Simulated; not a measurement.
# Ga3Pt5, r2SCAN: a self-consistent calculation at fixed positions

Program: an electronic-structure code (development build), plane waves with its own PAW datasets. The cell matches entry 1523253 of the Crystallography Open Database, at 0.980 times its volume per atom.

## Input

Lengths are in Å, energies in eV and positions fractional. Keys for the starting density, mixing and convergence are left out.

```yaml
crystal:
  lattice:
    - [3.987925, 3.694455, 0.0]
    - [3.987925, -3.694455, 0.0]
    - [0.0, 0.0, -3.920889]
  atoms:
    - { symbol: Ga, position: [0.25, 0.25, 0.5] }
    - { symbol: Ga, position: [0.75, 0.75, 0.5] }
    - { symbol: Pt, position: [0.5, 0.0, 0.0] }
    - { symbol: Pt, position: [0.0, 0.5, 0.0] }
    - { symbol: Pt, position: [0.5, 0.5, 0.0] }
    - { symbol: Ga, position: [0.0, 0.0, 0.0] }
    - { symbol: Pt, position: [0.225, 0.775, 0.5] }
    - { symbol: Pt, position: [0.775, 0.225, 0.5] }
kpoints:
  mp_grid: { grid: [4, 4, 5], shift: [0.5, 0.5, 0.5] }
magnetization:
  spin_polarized: false
scf:
  occupations: { method: fermi_dirac }
  lower_state_search: "off"
hamiltonian:
  pseudopotentials: { kind: paw }
  xc: r2scan
basis:
  ecutwfc: 500
```

## Result

- Free energy: -74058.9206 eV per cell, -9257.3651 eV per atom (its zero depends on the PAW datasets)
- Energy extrapolated to zero smearing: -74058.8670 eV per cell
- Valence electrons: 129
- k-points at the start of the run: 18
- Spin: not polarised

Electrons near each atom are the smooth valence density's integral over a sphere (radii in Å: Ga 1.40, Pt 1.40). The spheres may overlap, only waves up to 11 Å⁻¹ are summed, and the values aren't ionic charges.

| Atom | Electrons |
|---|---|
| Ga 1 | 12.26 |
| Ga 2 | 12.26 |
| Pt 3 | 17.24 |
| Pt 4 | 17.24 |
| Pt 5 | 17.10 |
| Ga 6 | 12.39 |
| Pt 7 | 17.25 |
| Pt 8 | 17.25 |

Long-wave Fourier components of the smooth valence density, as its integral over the cell times exp(-iG·r), in electrons:

| h k l | d, Å | Re | Im |
|---|---|---|---|
| 0 1 0 | 5.420 | 0.86 | 0.00 |
| 1 0 0 | 5.420 | 0.86 | 0.00 |
| 1 1 0 | 3.988 | 3.12 | 0.00 |
| 0 0 1 | 3.921 | 3.04 | 0.00 |
| 1 -1 0 | 3.695 | -7.04 | 0.00 |
| 0 1 1 | 3.177 | -5.75 | 0.00 |
| 0 1 -1 | 3.177 | -5.75 | 0.00 |
| 1 0 1 | 3.177 | -5.75 | 0.00 |
| 1 0 -1 | 3.177 | -5.75 | 0.00 |
| 1 1 1 | 2.796 | -4.37 | 0.00 |
| 1 1 -1 | 2.796 | -4.37 | 0.00 |
| 0 2 0 | 2.710 | 2.30 | 0.00 |
| 2 0 0 | 2.710 | 2.30 | 0.00 |
| 1 -1 1 | 2.689 | 0.27 | 0.00 |

This state isn't known to be the ground state.
